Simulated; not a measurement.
# Er2Bi4Rb2, PBEsol: a self-consistent calculation at fixed positions

Program: an electronic-structure code (development build), plane waves with its own PAW datasets. The cell is a known structure type with other elements put in, at an estimated volume. It was generated, and needn't be a real material.

## Input

Lengths are in Å, energies in eV and positions fractional. Keys for the starting density, mixing and convergence are left out.

```yaml
crystal:
  lattice:
    - [8.64187303, 0.0, 0.0]
    - [-2.16046876, 3.74204309, 0.0]
    - [0.0, -2.49469169, 8.15748028]
  atoms:
    - { symbol: Er, position: [0.25, 0.0, 0.5], spin: 3.0 }
    - { symbol: Er, position: [0.75, 0.0, 0.5], spin: -3.0 }
    - { symbol: Bi, position: [0.11555, 0.4622, 0.6933] }
    - { symbol: Bi, position: [0.61555, 0.4622, 0.6933] }
    - { symbol: Bi, position: [0.38445, 0.5378, 0.3067] }
    - { symbol: Bi, position: [0.88445, 0.5378, 0.3067] }
    - { symbol: Rb, position: [0.0, 0.0, 0.0] }
    - { symbol: Rb, position: [0.5, 0.0, 0.0] }
kpoints:
  mp_grid: { grid: [3, 5, 3], shift: [0.0, 0.5, 0.5] }
magnetization:
  spin_polarized: true
scf:
  occupations: { method: cold, width: 0.0191 }
hamiltonian:
  pseudopotentials: { kind: paw }
  xc: pbesol
basis:
  ecutwfc: 420
```

## Result

- Free energy: -79350.6263 eV per cell, -9918.8283 eV per atom (its zero depends on the PAW datasets)
- Energy extrapolated to zero smearing: -79350.6263 eV per cell
- Valence electrons: 122
- k-points at the start of the run: 23
- Spin: collinear
- Total spin moment of the cell: about 0.0 μB

Electrons near each atom are the smooth valence density's integral over a sphere (radii in Å: Er 1.40, Bi 1.40, Rb 1.40). The spheres may overlap, only waves up to 11 Å⁻¹ are summed, and the values aren't ionic charges. The spin moments are the program's own, from other spheres that don't overlap.

| Atom | Electrons | Spin moment, μB |
|---|---|---|
| Er 1 | 20.11 | 2.60 |
| Er 2 | 20.11 | -2.60 |
| Bi 3 | 13.01 | 0.00 |
| Bi 4 | 13.01 | 0.00 |
| Bi 5 | 13.01 | 0.00 |
| Bi 6 | 13.01 | 0.00 |
| Rb 7 | 7.50 | 0.00 |
| Rb 8 | 7.50 | 0.00 |

Long-wave Fourier components of the smooth valence density, as its integral over the cell times exp(-iG·r), in electrons:

| h k l | d, Å | Re | Im |
|---|---|---|---|
| 0 0 1 | 8.158 | -44.3 | 0.00 |
| 0 0 2 | 4.079 | 13.8 | 0.00 |
| 2 -1 0 | 3.699 | -17.5 | 0.00 |
| 0 1 -1 | 3.699 | -17.5 | 0.00 |
| 2 0 0 | 3.699 | -17.5 | 0.00 |
| 2 -1 1 | 3.578 | 5.73 | 0.00 |
| 0 1 0 | 3.578 | 5.76 | 0.00 |
| 2 0 -1 | 3.578 | 5.71 | 0.00 |
| 0 1 -2 | 3.192 | 69.0 | 0.00 |
| 2 -1 -1 | 3.192 | 69.0 | 0.00 |
| 2 0 1 | 3.192 | 69.0 | 0.00 |
| 0 1 1 | 2.973 | -3.02 | 0.00 |
| 2 -1 2 | 2.973 | -2.99 | 0.00 |
| 2 0 -2 | 2.973 | -3.00 | 0.00 |

This state isn't known to be the ground state. An open f shell has many self-consistent states, and a run often ends in a higher one.
